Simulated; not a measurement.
# K4Ag2Sb, a composed functional: a self-consistent calculation at fixed positions

Program: an electronic-structure code (development build), plane waves with its own PAW datasets. The cell is a crystal's, with a point defect. It was generated, and needn't be a real material.

## Input

Lengths are in Å, energies in eV and positions fractional. Keys for the starting density, mixing and convergence are left out.

```yaml
crystal:
  lattice:
    - [5.393289, 4.272639, -0.012066]
    - [5.330529, -4.193603, -0.007004]
    - [0.011471, 0.003834, -6.402588]
  atoms:
    - { symbol: K, position: [0.686316, 0.974828, 0.760381] }
    - { symbol: K, position: [0.321456, 0.025361, 0.273648] }
    - { symbol: K, position: [0.95923, 0.682345, 0.238742] }
    - { symbol: K, position: [0.024658, 0.316787, 0.73702] }
    - { symbol: Ag, position: [0.507921, 0.507672, 0.004461] }
    - { symbol: Ag, position: [0.487301, 0.50659, 0.4939] }
    - { symbol: Sb, position: [0.760291, 0.244414, 0.253593] }
kpoints:
  mp_grid: { grid: [3, 3, 3], shift: [0.0, 0.0, 0.0] }
magnetization:
  spin_polarized: false
scf:
  occupations: { method: fermi_dirac }
  lower_state_search: "off"
hamiltonian:
  pseudopotentials: { kind: paw }
  xc: { exchange: b88, correlation: pbe }
basis:
  ecutwfc: 420
```

## Result

- Free energy: -27892.3590 eV per cell, -3984.6227 eV per atom (its zero depends on the PAW datasets)
- Energy extrapolated to zero smearing: -27892.2924 eV per cell
- Valence electrons: 89
- k-points at the start of the run: 14
- Spin: not polarised

Electrons near each atom are the smooth valence density's integral over a sphere (radii in Å: K 1.40, Ag 1.40, Sb 1.40). The spheres may overlap, only waves up to 11 Å⁻¹ are summed, and the values aren't ionic charges.

| Atom | Electrons |
|---|---|
| K 1 | 7.82 |
| K 2 | 7.82 |
| K 3 | 7.83 |
| K 4 | 7.82 |
| Ag 5 | 17.95 |
| Ag 6 | 17.94 |
| Sb 7 | 13.13 |

Long-wave Fourier components of the smooth valence density, as its integral over the cell times exp(-iG·r), in electrons:

| h k l | d, Å | Re | Im |
|---|---|---|---|
| 1 0 0 | 6.693 | -25.3 | 13.7 |
| 0 1 0 | 6.597 | -25.5 | -11.8 |
| 0 0 1 | 6.403 | -1.01 | -14.4 |
| 1 1 0 | 5.361 | 29.7 | -1.62 |
| 1 0 1 | 4.634 | 2.59 | 3.85 |
| 1 0 -1 | 4.619 | -2.37 | 2.73 |
| 0 1 1 | 4.598 | -2.32 | 2.13 |
| 0 1 -1 | 4.592 | 1.29 | 0.92 |
| 1 -1 0 | 4.233 | 13.0 | 3.17 |
| 1 1 1 | 4.118 | -0.63 | -11.3 |
| 1 1 -1 | 4.103 | 0.63 | 10.9 |
| 1 -1 1 | 3.533 | -20.5 | 7.35 |
| 1 -1 -1 | 3.529 | 21.6 | -10.2 |
| 2 0 0 | 3.346 | 20.0 | 3.45 |

This state isn't known to be the ground state.
